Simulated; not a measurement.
# N8Be4Si4, r2SCAN: a self-consistent calculation at fixed positions

Program: an electronic-structure code (development build), plane waves with its own PAW datasets. The cell is strained, with displaced atoms. It was generated, and needn't be a real material.

## Input

Lengths are in Å, energies in eV and positions fractional. Keys for the starting density, mixing and convergence are left out.

```yaml
crystal:
  lattice:
    - [5.014536, 0.04471, 0.025983]
    - [0.051628, 5.897988, 0.011985]
    - [0.024402, 0.009747, 4.656903]
  atoms:
    - { symbol: "N", position: [0.073126, 0.136475, 0.384621] }
    - { symbol: "N", position: [0.895614, 0.869629, 0.87464] }
    - { symbol: "N", position: [0.430444, 0.631388, 0.852454] }
    - { symbol: "N", position: [0.569777, 0.384112, 0.385559] }
    - { symbol: Be, position: [0.102445, 0.638035, 0.976825] }
    - { symbol: Be, position: [0.900722, 0.378794, 0.474755] }
    - { symbol: Be, position: [0.422309, 0.106802, 0.50525] }
    - { symbol: Be, position: [0.561793, 0.87622, 0.999048] }
    - { symbol: "N", position: [0.097752, 0.603936, 0.377362] }
    - { symbol: "N", position: [0.895536, 0.361965, 0.867306] }
    - { symbol: "N", position: [0.421327, 0.134852, 0.88027] }
    - { symbol: "N", position: [0.591146, 0.87351, 0.349141] }
    - { symbol: Si, position: [0.094762, 0.118881, 0.988739] }
    - { symbol: Si, position: [0.905508, 0.880868, 0.498099] }
    - { symbol: Si, position: [0.414761, 0.625963, 0.530026] }
    - { symbol: Si, position: [0.588376, 0.384384, 0.995617] }
kpoints:
  mp_grid: { grid: [4, 3, 4], shift: [0.5, 0.0, 0.5] }
magnetization:
  spin_polarized: false
scf:
  occupations: { method: fermi_dirac }
  lower_state_search: "off"
hamiltonian:
  pseudopotentials: { kind: paw }
  xc: r2scan
basis:
  ecutwfc: 500
```

## Result

- Free energy: -6027.1462 eV per cell, -376.6966 eV per atom (its zero depends on the PAW datasets)
- Energy extrapolated to zero smearing: -6027.1462 eV per cell
- Valence electrons: 64
- k-points at the start of the run: 24
- Spin: not polarised

Electrons near each atom are the smooth valence density's integral over a sphere (radii in Å: N 1.02, Be 1.31, Si 1.40). The spheres may overlap, only waves up to 11 Å⁻¹ are summed, and the values aren't ionic charges.

| Atom | Electrons |
|---|---|
| N 1 | 5.20 |
| N 2 | 5.23 |
| N 3 | 5.54 |
| N 4 | 5.27 |
| Be 5 | 2.85 |
| Be 6 | 3.51 |
| Be 7 | 3.01 |
| Be 8 | 3.66 |
| N 9 | 5.17 |
| N 10 | 5.28 |
| N 11 | 5.32 |
| N 12 | 5.29 |
| Si 13 | 5.03 |
| Si 14 | 5.11 |
| Si 15 | 6.17 |
| Si 16 | 5.53 |

Long-wave Fourier components of the smooth valence density, as the integral over the cell of the density times exp(-iG·r), in electrons:

| h k l | d, Å | Re | Im |
|---|---|---|---|
| 0 1 0 | 5.897 | -0.61 | -0.40 |
| 1 0 0 | 5.014 | -1.38 | 1.19 |
| 0 0 1 | 4.657 | -0.48 | 1.00 |
| 1 1 0 | 3.853 | 1.95 | -0.25 |
| 1 -1 0 | 3.787 | 2.42 | 1.77 |
| 0 1 1 | 3.662 | 1.31 | -1.73 |
| 0 1 -1 | 3.648 | 1.50 | -1.10 |
| 1 0 1 | 3.430 | -1.21 | 0.63 |
| 1 0 -1 | 3.394 | -0.27 | 1.49 |
| 1 1 1 | 2.984 | -0.28 | 0.71 |
| 1 1 -1 | 2.954 | -1.11 | -2.08 |
| 0 2 0 | 2.949 | -0.48 | 0.10 |
| 1 -1 1 | 2.946 | 0.50 | -1.31 |
| 1 -1 -1 | 2.930 | -1.14 | -1.84 |

This state isn't known to be the ground state.
